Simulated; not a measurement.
# Ru3LuB2, r2SCANh: a self-consistent calculation at fixed positions

Program: an electronic-structure code (development build), plane waves with its own PAW datasets. The cell is strained, with displaced atoms. It was generated, and needn't be a real material.

## Input

Lengths are in Å, energies in eV and positions fractional. Keys for the starting density, mixing and convergence are left out.

```yaml
crystal:
  lattice:
    - [2.70271, 4.865367, -0.07753]
    - [-2.588716, 4.799552, -0.047054]
    - [-0.0169, -0.039885, 3.06722]
  atoms:
    - { symbol: Ru, position: [0.493655, 0.461343, 0.531427], spin: 2.0 }
    - { symbol: Ru, position: [0.482766, 0.012961, 0.526431], spin: -2.0 }
    - { symbol: Ru, position: [0.012549, 0.52294, 0.502703], spin: 2.0 }
    - { symbol: Lu, position: [0.968561, 0.011964, 0.933577] }
    - { symbol: B, position: [0.343271, 0.340946, 0.99112] }
    - { symbol: B, position: [0.664976, 0.690129, 0.984748] }
kpoints:
  mp_grid: { grid: [2, 2, 4], shift: [0, 0, 0] }
magnetization:
  spin_polarized: true
scf:
  occupations: { method: fermi_dirac }
hamiltonian:
  pseudopotentials: { kind: paw }
  xc: r2scanh
basis:
  ecutwfc: 500
```

## Result

The hybrid ran on the mesh above. Its free energy and density were then corrected to a 4×4×6 mesh, by adding the change that an r2SCAN run showed between the two meshes.

- Free energy: -32726.7268 eV per cell, -5454.4545 eV per atom (its zero depends on the PAW datasets)
- Valence electrons: 79
- k-points at the start of the run: 12
- Spin: collinear
- Total spin moment of the cell: about 0.6 μB

Electrons near each atom are the smooth valence density's integral over a sphere (radii in Å: Ru 1.40, Lu 1.40, B 1.15). The spheres may overlap, only waves up to 11 Å⁻¹ are summed, and the values aren't ionic charges. The spin moments are the program's own, from other spheres that don't overlap.

| Atom | Electrons | Spin moment, μB |
|---|---|---|
| Ru 1 | 15.74 | 0.14 |
| Ru 2 | 15.73 | 0.26 |
| Ru 3 | 15.61 | 0.19 |
| Lu 4 | 22.96 | -0.04 |
| B 5 | 3.53 | -0.01 |
| B 6 | 2.96 | -0.02 |

Long-wave Fourier components of the smooth valence density, as its integral over the cell times exp(-iG·r), in electrons:

| h k l | d, Å | Re | Im |
|---|---|---|---|
| 1 1 0 | 4.830 | 5.49 | 9.09 |
| 1 0 0 | 4.688 | 5.39 | 1.24 |
| 0 1 0 | 4.594 | 6.50 | -3.67 |
| 0 0 1 | 3.066 | -10.5 | 11.1 |
| 2 1 0 | 2.780 | 9.55 | 5.77 |
| 1 2 0 | 2.722 | 10.1 | -6.91 |
| 1 -1 0 | 2.645 | 8.74 | 0.56 |
| 1 1 -1 | 2.619 | 23.0 | -8.36 |
| 1 0 -1 | 2.592 | 22.0 | 1.43 |
| 1 1 1 | 2.559 | 20.1 | 4.22 |
| 0 1 -1 | 2.554 | 20.1 | -5.44 |
| 0 1 1 | 2.547 | 21.8 | 6.26 |
| 1 0 1 | 2.541 | 19.5 | 7.80 |
| 2 2 0 | 2.415 | 34.4 | 5.11 |

This state isn't known to be the ground state.
